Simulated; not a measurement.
# Mn4Sn4Sr4, r2SCAN: a self-consistent calculation at fixed positions

Program: an electronic-structure code (development build), plane waves with its own PAW datasets. The cell is disordered. It was generated, and needn't be a real material.

## Input

Lengths are in Å, energies in eV and positions fractional. Keys for the starting density, mixing and convergence are left out.

```yaml
crystal:
  lattice:
    - [6.51581, -0.260847, -1.109363]
    - [0.959397, 7.093717, 0.274662]
    - [-0.706864, -0.614825, 7.833101]
  atoms:
    - { symbol: Mn, position: [0.957177, 0.074938, 0.639285] }
    - { symbol: Mn, position: [0.35255, 0.230181, 0.267445] }
    - { symbol: Mn, position: [0.831973, 0.459364, 0.161157] }
    - { symbol: Mn, position: [0.515366, 0.099237, 0.677044] }
    - { symbol: Sn, position: [0.986658, 0.132217, 0.004577] }
    - { symbol: Sn, position: [0.863534, 0.762918, 0.40775] }
    - { symbol: Sn, position: [0.128405, 0.378493, 0.513376] }
    - { symbol: Sn, position: [0.979287, 0.737766, 0.960049] }
    - { symbol: Sr, position: [0.362096, 0.449566, 0.919794] }
    - { symbol: Sr, position: [0.721677, 0.483295, 0.656773] }
    - { symbol: Sr, position: [0.316039, 0.684819, 0.324128] }
    - { symbol: Sr, position: [0.555731, 0.914283, 0.046534] }
kpoints:
  mp_grid: { grid: [3, 3, 3], shift: [0.0, 0.5, 0.5] }
magnetization:
  spin_polarized: false
scf:
  occupations: { method: fermi_dirac, width: 0.0114 }
  lower_state_search: "off"
hamiltonian:
  pseudopotentials: { kind: paw }
  xc: r2scan
basis:
  ecutwfc: 500
```

## Result

- Free energy: -53976.8122 eV per cell, -4498.0677 eV per atom (its zero depends on the PAW datasets)
- Energy extrapolated to zero smearing: -53976.8082 eV per cell
- Valence electrons: 156
- k-points at the start of the run: 14
- Spin: not polarised

Electrons near each atom are the smooth valence density's integral over a sphere (radii in Å: Mn 1.40, Sn 1.40, Sr 1.40). The spheres may overlap, only waves up to 11 Å⁻¹ are summed, and the values aren't ionic charges.

| Atom | Electrons |
|---|---|
| Mn 1 | 13.97 |
| Mn 2 | 14.00 |
| Mn 3 | 14.01 |
| Mn 4 | 13.89 |
| Sn 5 | 12.23 |
| Sn 6 | 12.26 |
| Sn 7 | 12.28 |
| Sn 8 | 12.33 |
| Sr 9 | 8.09 |
| Sr 10 | 8.09 |
| Sr 11 | 8.08 |
| Sr 12 | 8.07 |

Long-wave Fourier components of the smooth valence density, as its integral over the cell times exp(-iG·r), in electrons:

| h k l | d, Å | Re | Im |
|---|---|---|---|
| 0 0 1 | 7.631 | -0.48 | -4.49 |
| 0 1 0 | 7.133 | -1.03 | -16.4 |
| 1 0 0 | 6.383 | 21.5 | 6.21 |
| 1 0 -1 | 5.633 | 9.67 | 3.61 |
| 0 1 -1 | 5.292 | -8.00 | -10.6 |
| 0 1 1 | 5.134 | 8.58 | 24.3 |
| 1 1 0 | 4.948 | -20.0 | 10.3 |
| 1 1 -1 | 4.628 | 16.7 | -21.2 |
| 1 -1 0 | 4.587 | 12.0 | -6.65 |
| 1 0 1 | 4.389 | -5.57 | 4.86 |
| 1 -1 -1 | 4.240 | 4.80 | -3.57 |
| 0 0 2 | 3.816 | 8.18 | -16.5 |
| 1 1 1 | 3.797 | 3.40 | 9.21 |
| 1 0 -2 | 3.706 | 10.8 | 2.54 |

This state isn't known to be the ground state.
